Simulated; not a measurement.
# Ag2Mn2, a composed functional: a self-consistent calculation at fixed positions

Program: an electronic-structure code (development build), plane waves with its own PAW datasets. The cell is a known structure type with other elements put in, at an estimated volume. It was generated, and needn't be a real material.

## Input

Lengths are in Å, energies in eV and positions fractional. Keys for the starting density, mixing and convergence are left out.

```yaml
crystal:
  lattice:
    - [4.640054, 0.0, 0.0]
    - [0.0, 2.991732, 0.0]
    - [0.0, 0.0, 4.892123]
  atoms:
    - { symbol: Ag, position: [0.25, 0.0, 0.177] }
    - { symbol: Ag, position: [0.75, 0.0, 0.823] }
    - { symbol: Mn, position: [0.25, 0.5, 0.682] }
    - { symbol: Mn, position: [0.75, 0.5, 0.318] }
kpoints:
  mp_grid: { grid: [2, 4, 2], shift: [0, 0, 0] }
magnetization:
  spin_polarized: false
scf:
  occupations: { method: fermi_dirac }
hamiltonian:
  pseudopotentials: { kind: paw }
  xc:
    exchange: pbe
    correlation: pbe
    exx: { coeff: 0.105, omega: 0.282 }
basis:
  ecutwfc: 420
```

## Result

The hybrid ran on the mesh above. Its free energy and density were then corrected to a 4×6×4 mesh, by adding the change that a PBE run showed between the two meshes.

- Free energy: -22974.3645 eV per cell, -5743.5911 eV per atom (its zero depends on the PAW datasets)
- Valence electrons: 68
- k-points at the start of the run: 12
- Spin: not polarised

Electrons near each atom are the smooth valence density's integral over a sphere (radii in Å: Ag 1.40, Mn 1.40). The spheres may overlap, only waves up to 11 Å⁻¹ are summed, and the values aren't ionic charges.

| Atom | Electrons |
|---|---|
| Ag 1 | 18.12 |
| Ag 2 | 18.12 |
| Mn 3 | 14.08 |
| Mn 4 | 14.08 |

Long-wave Fourier components of the smooth valence density, as its integral over the cell times exp(-iG·r), in electrons:

| h k l | d, Å | Re | Im |
|---|---|---|---|
| 0 0 1 | 4.892 | 3.58 | 0.00 |
| 1 0 1 | 3.367 | -4.33 | 0.00 |
| 1 0 -1 | 3.367 | 4.33 | 0.00 |
| 0 1 0 | 2.992 | 4.52 | 0.00 |
| 0 1 1 | 2.552 | 17.5 | 0.00 |
| 0 1 -1 | 2.552 | 17.5 | 0.00 |
| 0 0 2 | 2.446 | -24.5 | 0.00 |
| 2 0 0 | 2.320 | -37.1 | 0.00 |
| 1 1 1 | 2.236 | -32.3 | 0.00 |
| 1 1 -1 | 2.236 | 32.3 | 0.00 |
| 1 -1 1 | 2.236 | -32.3 | 0.00 |
| 1 -1 -1 | 2.236 | 32.3 | 0.00 |
| 1 0 2 | 2.164 | -26.8 | 0.00 |
| 1 0 -2 | 2.164 | 26.8 | 0.00 |

This state isn't known to be the ground state.
